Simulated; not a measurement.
# AgSb2F12, r2SCAN: a self-consistent calculation at fixed positions

Program: an electronic-structure code (development build), plane waves with its own PAW datasets. The cell is disordered. It was generated, and needn't be a real material.

## Input

Lengths are in Å, energies in eV and positions fractional. Keys for the starting density, mixing and convergence are left out.

```yaml
crystal:
  lattice:
    - [6.256772, 0.229773, 0.446256]
    - [0.046548, 6.860145, -0.600117]
    - [0.008161, -0.040883, 5.469667]
  atoms:
    - { symbol: Ag, position: [0.201623, 0.784989, 0.921267] }
    - { symbol: Sb, position: [0.634834, 0.300313, 0.923949] }
    - { symbol: Sb, position: [0.982227, 0.547529, 0.412655] }
    - { symbol: F, position: [0.941823, 0.099981, 0.178865] }
    - { symbol: F, position: [0.284804, 0.841803, 0.420437] }
    - { symbol: F, position: [0.591391, 0.633642, 0.673902] }
    - { symbol: F, position: [0.489282, 0.604711, 0.271511] }
    - { symbol: F, position: [0.518632, 0.969645, 0.634202] }
    - { symbol: F, position: [0.987376, 0.982716, 0.53333] }
    - { symbol: F, position: [0.782563, 0.909144, 0.835234] }
    - { symbol: F, position: [0.740418, 0.873849, 0.329203] }
    - { symbol: F, position: [0.322135, 0.186444, 0.500437] }
    - { symbol: F, position: [0.477786, 0.013833, 0.199799] }
    - { symbol: F, position: [0.038365, 0.25447, 0.71308] }
    - { symbol: F, position: [0.203557, 0.368402, 0.000604] }
kpoints:
  mp_grid: { grid: [3, 3, 4], shift: [0.5, 0.5, 0.0] }
magnetization:
  spin_polarized: false
scf:
  occupations: { method: fermi_dirac }
  lower_state_search: "off"
hamiltonian:
  pseudopotentials: { kind: paw }
  xc: r2scan
basis:
  ecutwfc: 500
```

## Result

- Free energy: -30286.7123 eV per cell, -2019.1142 eV per atom (its zero depends on the PAW datasets)
- Energy extrapolated to zero smearing: -30286.4360 eV per cell
- Valence electrons: 133
- k-points at the start of the run: 19
- Spin: not polarised

Electrons near each atom are the smooth valence density's integral over a sphere (radii in Å: Ag 1.40, Sb 1.40, F 0.96). The spheres may overlap, only waves up to 11 Å⁻¹ are summed, and the values aren't ionic charges.

| Atom | Electrons |
|---|---|
| Ag 1 | 17.56 |
| Sb 2 | 12.25 |
| Sb 3 | 12.29 |
| F 4 | 6.49 |
| F 5 | 6.45 |
| F 6 | 6.54 |
| F 7 | 6.51 |
| F 8 | 6.43 |
| F 9 | 6.41 |
| F 10 | 6.46 |
| F 11 | 6.42 |
| F 12 | 6.43 |
| F 13 | 6.45 |
| F 14 | 6.50 |
| F 15 | 6.55 |

Long-wave Fourier components of the smooth valence density, as the integral over the cell of the density times exp(-iG·r), in electrons:

| h k l | d, Å | Re | Im |
|---|---|---|---|
| 0 1 0 | 6.849 | 15.0 | 11.2 |
| 1 0 0 | 6.254 | 1.50 | -6.80 |
| 0 0 1 | 5.429 | -1.73 | 3.54 |
| 1 1 0 | 4.723 | 4.64 | -0.73 |
| 1 -1 0 | 4.520 | -8.96 | 3.80 |
| 0 1 -1 | 4.473 | -7.12 | -7.99 |
| 1 0 1 | 4.264 | -4.72 | -3.03 |
| 0 1 1 | 4.066 | -0.07 | -6.02 |
| 1 0 -1 | 3.954 | -3.60 | -3.10 |
| 1 -1 1 | 3.698 | -5.87 | -0.02 |
| 1 1 -1 | 3.581 | 23.3 | 5.13 |
| 1 1 1 | 3.547 | 25.5 | 20.1 |
| 0 2 0 | 3.425 | -3.32 | 9.62 |
| 1 -1 -1 | 3.286 | -11.9 | -1.20 |

This state isn't known to be the ground state.
